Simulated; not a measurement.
# H4O4Pb4Br4, a composed functional: a self-consistent calculation at fixed positions

Program: an electronic-structure code (development build), plane waves with its own PAW datasets. The cell is strained, with displaced atoms. It was generated, and needn't be a real material.

## Input

Lengths are in Å, energies in eV and positions fractional. Keys for the starting density, mixing and convergence are left out.

```yaml
crystal:
  lattice:
    - [7.468769, -0.061667, -0.057193]
    - [-0.034111, 4.055218, -0.042855]
    - [-0.077548, -0.10505, 10.419029]
  atoms:
    - { symbol: H, position: [0.298863, 0.25541, 0.374722] }
    - { symbol: H, position: [0.204643, 0.75198, 0.882812] }
    - { symbol: H, position: [0.795622, 0.241082, 0.127081] }
    - { symbol: H, position: [0.692685, 0.775356, 0.603463] }
    - { symbol: O, position: [0.375019, 0.271468, 0.457572] }
    - { symbol: O, position: [0.116108, 0.747156, 0.966997] }
    - { symbol: O, position: [0.878516, 0.242588, 0.041285] }
    - { symbol: O, position: [0.629163, 0.748116, 0.531957] }
    - { symbol: Pb, position: [0.203156, 0.270615, 0.082712] }
    - { symbol: Pb, position: [0.307282, 0.724851, 0.592679] }
    - { symbol: Pb, position: [0.694607, 0.264352, 0.406045] }
    - { symbol: Pb, position: [0.800924, 0.752184, 0.91263] }
    - { symbol: Br, position: [0.059177, 0.712126, 0.314876] }
    - { symbol: Br, position: [0.445011, 0.259947, 0.819933] }
    - { symbol: Br, position: [0.543328, 0.744217, 0.171927] }
    - { symbol: Br, position: [0.944742, 0.23429, 0.675997] }
kpoints:
  mp_grid: { grid: [3, 5, 2], shift: [0.5, 0.5, 0.5] }
magnetization:
  spin_polarized: false
scf:
  occupations: { method: gaussian, width: 0.0522 }
  lower_state_search: "off"
hamiltonian:
  pseudopotentials: { kind: paw }
  xc: { exchange: rpbe, correlation: pbe }
basis:
  ecutwfc: 420
```

## Result

- Free energy: -61191.1755 eV per cell, -3824.4485 eV per atom (its zero depends on the PAW datasets)
- Energy extrapolated to zero smearing: -61191.1755 eV per cell
- Valence electrons: 112
- k-points at the start of the run: 15
- Spin: not polarised

Electrons near each atom are the smooth valence density's integral over a sphere (radii in Å: H 0.66, O 0.95, Pb 1.40, Br 1.40). The spheres may overlap, only waves up to 11 Å⁻¹ are summed, and the values aren't ionic charges.

| Atom | Electrons |
|---|---|
| H 1 | 0.91 |
| H 2 | 0.77 |
| H 3 | 0.79 |
| H 4 | 1.32 |
| O 5 | 5.76 |
| O 6 | 5.70 |
| O 7 | 5.70 |
| O 8 | 5.90 |
| Pb 9 | 11.81 |
| Pb 10 | 11.78 |
| Pb 11 | 11.78 |
| Pb 12 | 11.78 |
| Br 13 | 6.07 |
| Br 14 | 6.08 |
| Br 15 | 6.08 |
| Br 16 | 6.07 |

Long-wave Fourier components of the smooth valence density, as its integral over the cell times exp(-iG·r), in electrons:

| h k l | d, Å | Re | Im |
|---|---|---|---|
| 0 0 1 | 10.416 | 0.99 | -0.61 |
| 1 0 0 | 7.467 | -0.91 | -0.38 |
| 1 0 -1 | 6.114 | 19.5 | -0.72 |
| 1 0 1 | 6.025 | 19.9 | -0.36 |
| 0 0 2 | 5.208 | 25.7 | -0.21 |
| 1 0 -2 | 4.303 | 19.7 | 0.63 |
| 1 0 2 | 4.241 | -19.3 | -0.15 |
| 0 1 0 | 4.054 | -4.94 | -0.04 |
| 0 1 -1 | 3.805 | 12.7 | -1.33 |
| 0 1 1 | 3.752 | -9.18 | 1.86 |
| 2 0 0 | 3.734 | -17.3 | 0.85 |
| 1 -1 0 | 3.588 | 1.28 | 2.90 |
| 1 1 0 | 3.538 | 0.55 | 3.03 |
| 2 0 -1 | 3.532 | 14.1 | 0.24 |

This state isn't known to be the ground state.
